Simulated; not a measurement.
# Pd2Co2O4, r2SCAN +U: a self-consistent calculation at fixed positions

Program: an electronic-structure code (development build), plane waves with its own PAW datasets. The cell matches entry 4515175 of the Crystallography Open Database, at 1.045 times its volume per atom.

## Input

Lengths are in Å, energies in eV and positions fractional. Keys for the starting density, mixing and convergence are left out.

```yaml
crystal:
  lattice:
    - [0.0, 1.66662876, 12.09466613]
    - [-1.44334417, -0.83331438, 12.09466613]
    - [1.44334417, -0.83331438, 12.09466613]
  atoms:
    - { symbol: Pd, position: [0.0, 0.0, 0.0], spin: 1.0 }
    - { symbol: Pd, position: [0.5, 0.5, 0.5], spin: 1.0 }
    - { symbol: Co, position: [0.25, 0.25, 0.25], spin: 3.0 }
    - { symbol: Co, position: [0.75, 0.75, 0.75], spin: 3.0 }
    - { symbol: O, position: [0.056075, 0.056075, 0.056075] }
    - { symbol: O, position: [0.556075, 0.556075, 0.556075] }
    - { symbol: O, position: [0.443925, 0.443925, 0.443925] }
    - { symbol: O, position: [0.943925, 0.943925, 0.943925] }
kpoints:
  mp_grid: { grid: [7, 7, 7], shift: [0.5, 0.5, 0.5] }
magnetization:
  spin_polarized: true
scf:
  occupations: { method: fermi_dirac, width: 0.0634 }
hamiltonian:
  pseudopotentials: { kind: paw }
  xc: r2scan
  hubbard:
    projectors: all-electron-ortho-atomic
    sites: [{ species: Co, l: d, u_eff: 1.57 }]
basis:
  ecutwfc: 500
```

## Result

- Free energy: -26505.2430 eV per cell, -3313.1554 eV per atom (its zero depends on the PAW datasets)
- Energy extrapolated to zero smearing: -26505.2249 eV per cell
- Valence electrons: 94
- k-points at the start of the run: 44
- Spin: collinear
- Total spin moment of the cell: about 0.4 μB

Electrons near each atom are the smooth valence density's integral over a sphere (radii in Å: Pd 1.40, Co 1.39, O 0.95). The spheres may overlap, only waves up to 11 Å⁻¹ are summed, and the values aren't ionic charges. The spin moments are the program's own, from other spheres that don't overlap.

| Atom | Electrons | Spin moment, μB |
|---|---|---|
| Pd 1 | 17.28 | 0.14 |
| Pd 2 | 17.28 | 0.14 |
| Co 3 | 17.58 | 0.02 |
| Co 4 | 17.58 | 0.02 |
| O 5 | 5.72 | 0.00 |
| O 6 | 5.72 | 0.00 |
| O 7 | 5.72 | 0.00 |
| O 8 | 5.72 | 0.00 |

Long-wave Fourier components of the smooth valence density, as its integral over the cell times exp(-iG·r), in electrons:

| h k l | d, Å | Re | Im |
|---|---|---|---|
| 2 2 2 | 6.047 | -10.6 | 0.00 |
| 4 4 4 | 3.024 | 40.2 | 0.00 |
| 1 1 0 | 2.477 | 8.59 | 0.00 |
| 1 0 1 | 2.477 | 8.59 | 0.00 |
| 0 1 1 | 2.477 | 8.59 | 0.00 |
| 1 2 1 | 2.410 | 43.2 | 0.00 |
| 1 1 2 | 2.410 | 43.2 | 0.00 |
| 2 1 1 | 2.410 | 43.2 | 0.00 |
| 3 3 2 | 2.189 | 24.6 | 0.00 |
| 3 2 3 | 2.189 | 24.6 | 0.00 |
| 2 3 3 | 2.189 | 24.6 | 0.00 |
| 3 4 3 | 2.059 | -15.6 | 0.00 |
| 3 3 4 | 2.059 | -15.6 | 0.00 |
| 4 3 3 | 2.059 | -15.6 | 0.00 |

This state isn't known to be the ground state.
